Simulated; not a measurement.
# Zn4O4, r2SCAN: a self-consistent calculation at fixed positions

Program: an electronic-structure code (development build), plane waves with its own PAW datasets. The cell is disordered. It was generated, and needn't be a real material.

## Input

Lengths are in Å, energies in eV and positions fractional. Keys for the starting density, mixing and convergence are left out.

```yaml
crystal:
  lattice:
    - [4.919037, -0.360708, 0.191588]
    - [-0.425331, 4.887561, -0.002249]
    - [-0.077527, -0.783786, 4.189402]
  atoms:
    - { symbol: Zn, position: [0.136721, 0.453029, 0.008167] }
    - { symbol: Zn, position: [0.616903, 0.339162, 0.506428] }
    - { symbol: Zn, position: [0.118242, 0.982097, 0.303679] }
    - { symbol: Zn, position: [0.709778, 0.019713, 0.928532] }
    - { symbol: O, position: [0.967791, 0.699426, 0.666352] }
    - { symbol: O, position: [0.26847, 0.029462, 0.806123] }
    - { symbol: O, position: [0.52751, 0.835703, 0.378933] }
    - { symbol: O, position: [0.608187, 0.535333, 0.059267] }
kpoints:
  mp_grid: { grid: [4, 4, 4], shift: [0.0, 0.5, 0.0] }
magnetization:
  spin_polarized: false
scf:
  occupations: { method: fermi_dirac }
  lower_state_search: "off"
hamiltonian:
  pseudopotentials: { kind: paw }
  xc: r2scan
basis:
  ecutwfc: 500
```

## Result

- Free energy: -15567.4591 eV per cell, -1945.9324 eV per atom (its zero depends on the PAW datasets)
- Energy extrapolated to zero smearing: -15567.4252 eV per cell
- Valence electrons: 72
- k-points at the start of the run: 32
- Spin: not polarised

Electrons near each atom are the smooth valence density's integral over a sphere (radii in Å: Zn 1.40, O 0.95). The spheres may overlap, only waves up to 11 Å⁻¹ are summed, and the values aren't ionic charges.

| Atom | Electrons |
|---|---|
| Zn 1 | 10.91 |
| Zn 2 | 10.94 |
| Zn 3 | 11.05 |
| Zn 4 | 11.03 |
| O 5 | 5.46 |
| O 6 | 5.48 |
| O 7 | 5.42 |
| O 8 | 5.44 |

Long-wave Fourier components of the smooth valence density, as its integral over the cell times exp(-iG·r), in electrons:

| h k l | d, Å | Re | Im |
|---|---|---|---|
| 1 0 0 | 4.873 | -0.71 | 2.19 |
| 0 1 0 | 4.765 | 6.16 | -1.73 |
| 0 0 1 | 4.191 | 5.81 | -1.12 |
| 1 -1 0 | 3.708 | -0.30 | -6.50 |
| 0 1 -1 | 3.470 | -4.06 | 0.13 |
| 1 0 1 | 3.185 | 0.86 | -2.53 |
| 1 0 -1 | 3.171 | 10.1 | -3.03 |
| 1 1 0 | 3.169 | 3.05 | 2.94 |
| 1 -1 1 | 2.998 | 0.30 | 14.0 |
| 0 1 1 | 2.900 | -0.75 | -2.17 |
| 1 1 -1 | 2.682 | -1.97 | 14.6 |
| 1 -1 -1 | 2.599 | -2.37 | 25.7 |
| 2 0 0 | 2.437 | -2.17 | -28.2 |
| 1 1 1 | 2.397 | -21.2 | -0.89 |

This state isn't known to be the ground state.
